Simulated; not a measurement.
# NbO5Ba2Tb, PBE: a self-consistent calculation at fixed positions

Program: an electronic-structure code (development build), plane waves with its own PAW datasets. The cell is a crystal's, with a point defect. It was generated, and needn't be a real material.

## Input

Lengths are in Å, energies in eV and positions fractional. Keys for the starting density, mixing and convergence are left out.

```yaml
crystal:
  lattice:
    - [-0.024596, 5.99313, -0.000959]
    - [6.118841, -0.024596, -0.151841]
    - [3.154728, 2.984946, -4.360426]
  atoms:
    - { symbol: Nb, position: [0.491083, 0.476904, 0.002735] }
    - { symbol: O, position: [0.306067, 0.265366, 0.985473] }
    - { symbol: O, position: [0.252939, 0.727522, 0.9681] }
    - { symbol: O, position: [0.689629, 0.720359, 0.016486] }
    - { symbol: O, position: [0.751119, 0.27813, 0.000968] }
    - { symbol: Ba, position: [0.752112, 0.245707, 0.495644] }
    - { symbol: Ba, position: [0.2409, 0.72388, 0.4999] }
    - { symbol: O, position: [0.275957, 0.284703, 0.465118] }
    - { symbol: Tb, position: [0.001155, 0.00014, 0.000987] }
kpoints:
  mp_grid: { grid: [4, 4, 4], shift: [0.5, 0.0, 0.5] }
magnetization:
  spin_polarized: false
scf:
  occupations: { method: fermi_dirac }
  lower_state_search: "off"
hamiltonian:
  pseudopotentials: { kind: paw }
  xc: pbe
basis:
  ecutwfc: 420
```

## Result

- Free energy: -29238.4828 eV per cell, -3248.7203 eV per atom (its zero depends on the PAW datasets)
- Energy extrapolated to zero smearing: -29238.0358 eV per cell
- Valence electrons: 82
- k-points at the start of the run: 32
- Spin: not polarised

Electrons near each atom are the smooth valence density's integral over a sphere (radii in Å: Nb 1.40, O 0.95, Ba 1.40, Tb 1.40). The spheres may overlap, only waves up to 11 Å⁻¹ are summed, and the values aren't ionic charges.

| Atom | Electrons |
|---|---|
| Nb 1 | 12.23 |
| O 2 | 5.81 |
| O 3 | 5.65 |
| O 4 | 5.68 |
| O 5 | 5.70 |
| Ba 6 | 7.36 |
| Ba 7 | 7.37 |
| O 8 | 5.67 |
| Tb 9 | 17.01 |

Long-wave Fourier components of the smooth valence density, as its integral over the cell times exp(-iG·r), in electrons:

| h k l | d, Å | Re | Im |
|---|---|---|---|
| 0 1 1 | 5.096 | 3.02 | 4.05 |
| 1 0 1 | 4.911 | 3.17 | 4.96 |
| 1 0 0 | 4.908 | 1.15 | -6.00 |
| 0 1 0 | 4.861 | 0.33 | -6.68 |
| 1 -1 0 | 4.297 | 17.4 | -0.14 |
| 0 0 1 | 4.280 | 28.1 | -0.55 |
| 1 1 1 | 4.262 | 18.1 | -0.74 |
| 1 -1 -1 | 3.086 | 21.2 | 0.24 |
| 1 1 2 | 3.075 | 20.8 | 2.67 |
| 0 2 1 | 3.057 | 12.4 | 0.90 |
| 2 0 1 | 2.997 | 13.4 | -0.53 |
| 1 -1 1 | 2.981 | 20.5 | -3.73 |
| 1 1 0 | 2.968 | 21.4 | 2.95 |
| 1 -2 -1 | 2.637 | 9.59 | -3.03 |

This state isn't known to be the ground state.
